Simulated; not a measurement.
# O4Cl2Cd2Bi2, a composed functional: a self-consistent calculation at fixed positions

Program: an electronic-structure code (development build), plane waves with its own PAW datasets. The cell is strained, with displaced atoms. It was generated, and needn't be a real material.

## Input

Lengths are in Å, energies in eV and positions fractional. Keys for the starting density, mixing and convergence are left out.

```yaml
crystal:
  lattice:
    - [7.748511, 0.012471, 0.01004]
    - [0.006804, 4.234004, -0.003654]
    - [-1.228855, -0.00723, 6.073212]
  atoms:
    - { symbol: O, position: [0.861314, 0.2504, 0.501062] }
    - { symbol: O, position: [0.130056, 0.761535, 0.494263] }
    - { symbol: O, position: [0.42066, 0.293077, 0.570446] }
    - { symbol: O, position: [0.607376, 0.735768, 0.440473] }
    - { symbol: Cl, position: [0.822346, 0.727754, 0.03162] }
    - { symbol: Cl, position: [0.147421, 0.27706, 0.939147] }
    - { symbol: Cd, position: [0.908308, 0.701867, 0.661431] }
    - { symbol: Cd, position: [0.074858, 0.270062, 0.319736] }
    - { symbol: Bi, position: [0.595758, 0.220139, 0.304996] }
    - { symbol: Bi, position: [0.401938, 0.757546, 0.690196] }
kpoints:
  mp_grid: { grid: [3, 4, 3], shift: [0.0, 0.0, 0.5] }
magnetization:
  spin_polarized: false
scf:
  occupations: { method: fermi_dirac }
  lower_state_search: "off"
hamiltonian:
  pseudopotentials: { kind: paw }
  xc: { exchange: { slater: 0.65, pbe: 0.35 }, correlation: vwn5 }
basis:
  ecutwfc: 420
```

## Result

- Free energy: -45206.8075 eV per cell, -4520.6808 eV per atom (its zero depends on the PAW datasets)
- Energy extrapolated to zero smearing: -45206.8075 eV per cell
- Valence electrons: 108
- k-points at the start of the run: 19
- Spin: not polarised

Electrons near each atom are the smooth valence density's integral over a sphere (radii in Å: O 0.95, Cl 1.28, Cd 1.40, Bi 1.40). The spheres may overlap, only waves up to 11 Å⁻¹ are summed, and the values aren't ionic charges.

| Atom | Electrons |
|---|---|
| O 1 | 5.62 |
| O 2 | 5.58 |
| O 3 | 5.62 |
| O 4 | 5.60 |
| Cl 5 | 6.19 |
| Cl 6 | 6.19 |
| Cd 7 | 18.72 |
| Cd 8 | 18.62 |
| Bi 9 | 12.71 |
| Bi 10 | 12.70 |

Long-wave Fourier components of the smooth valence density, as its integral over the cell times exp(-iG·r), in electrons:

| h k l | d, Å | Re | Im |
|---|---|---|---|
| 1 0 0 | 7.597 | 15.2 | 3.25 |
| 0 0 1 | 6.075 | -36.0 | 0.13 |
| 1 0 -1 | 5.279 | -3.08 | -0.36 |
| 1 0 1 | 4.345 | 0.50 | -2.86 |
| 0 1 0 | 4.234 | -7.40 | -0.24 |
| 2 0 0 | 3.798 | 20.4 | 0.15 |
| 1 1 0 | 3.703 | -15.7 | -2.18 |
| 1 -1 0 | 3.694 | 3.23 | 0.71 |
| 2 0 -1 | 3.550 | 24.8 | 0.17 |
| 0 1 -1 | 3.476 | 37.7 | 2.17 |
| 0 1 1 | 3.471 | -32.9 | -5.27 |
| 1 1 -1 | 3.308 | 1.98 | 0.51 |
| 1 -1 -1 | 3.297 | -6.41 | 1.57 |
| 0 0 2 | 3.037 | -5.50 | -1.17 |

This state isn't known to be the ground state.
